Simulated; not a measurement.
# Ni2S2, PBE: a self-consistent calculation at fixed positions

Program: an electronic-structure code (development build), plane waves with its own PAW datasets. The cell matches entry 9009239 of the Crystallography Open Database, at 1.024 times its volume per atom.

## Input

Lengths are in Å, energies in eV and positions fractional. Keys for the starting density, mixing and convergence are left out.

```yaml
crystal:
  lattice:
    - [3.473551, 0.0, 0.0]
    - [-1.736776, 3.008186, 0.0]
    - [0.0, 0.0, 5.448846]
  atoms:
    - { symbol: Ni, position: [0.0, 0.0, 0.0] }
    - { symbol: Ni, position: [0.0, 0.0, 0.5] }
    - { symbol: S, position: [0.33333, 0.66667, 0.275] }
    - { symbol: S, position: [0.66666, 0.33333, 0.775] }
kpoints:
  mp_grid: { grid: [6, 6, 4], shift: [0.0, 0.0, 0.0] }
magnetization:
  spin_polarized: false
scf:
  occupations: { method: fermi_dirac }
  lower_state_search: "off"
hamiltonian:
  pseudopotentials: { kind: paw }
  xc: pbe
basis:
  ecutwfc: 420
```

## Result

- Free energy: -13484.5746 eV per cell, -3371.1437 eV per atom (its zero depends on the PAW datasets)
- Energy extrapolated to zero smearing: -13484.5214 eV per cell
- Valence electrons: 48
- k-points at the start of the run: 21
- Spin: not polarised

Electrons near each atom are the smooth valence density's integral over a sphere (radii in Å: Ni 1.38, S 1.32). The spheres may overlap, only waves up to 11 Å⁻¹ are summed, and the values aren't ionic charges.

| Atom | Electrons |
|---|---|
| Ni 1 | 17.67 |
| Ni 2 | 17.67 |
| S 3 | 5.41 |
| S 4 | 5.41 |

Long-wave Fourier components of the smooth valence density, as the integral over the cell of the density times exp(-iG·r), in electrons:

| h k l | d, Å | Re | Im |
|---|---|---|---|
| 0 1 0 | 3.008 | 24.6 | 0.00 |
| 1 0 0 | 3.008 | 24.6 | 0.00 |
| 1 -1 0 | 3.008 | 24.6 | 0.00 |
| 0 0 2 | 2.724 | 21.8 | 1.37 |
| 0 1 1 | 2.634 | 3.40 | -0.54 |
| 0 1 -1 | 2.634 | -3.40 | -0.54 |
| 1 0 1 | 2.634 | -3.40 | 0.54 |
| 1 0 -1 | 2.634 | 3.40 | 0.54 |
| 1 -1 1 | 2.634 | 3.40 | -0.54 |
| 1 -1 -1 | 2.634 | -3.40 | -0.54 |
| 0 1 2 | 2.019 | 21.9 | -0.22 |
| 0 1 -2 | 2.019 | 21.9 | 0.22 |
| 1 0 2 | 2.019 | 21.9 | -0.22 |
| 1 0 -2 | 2.019 | 21.9 | 0.22 |

This state isn't known to be the ground state. Spin polarisation was switched off, and a magnetic state may lie much lower.
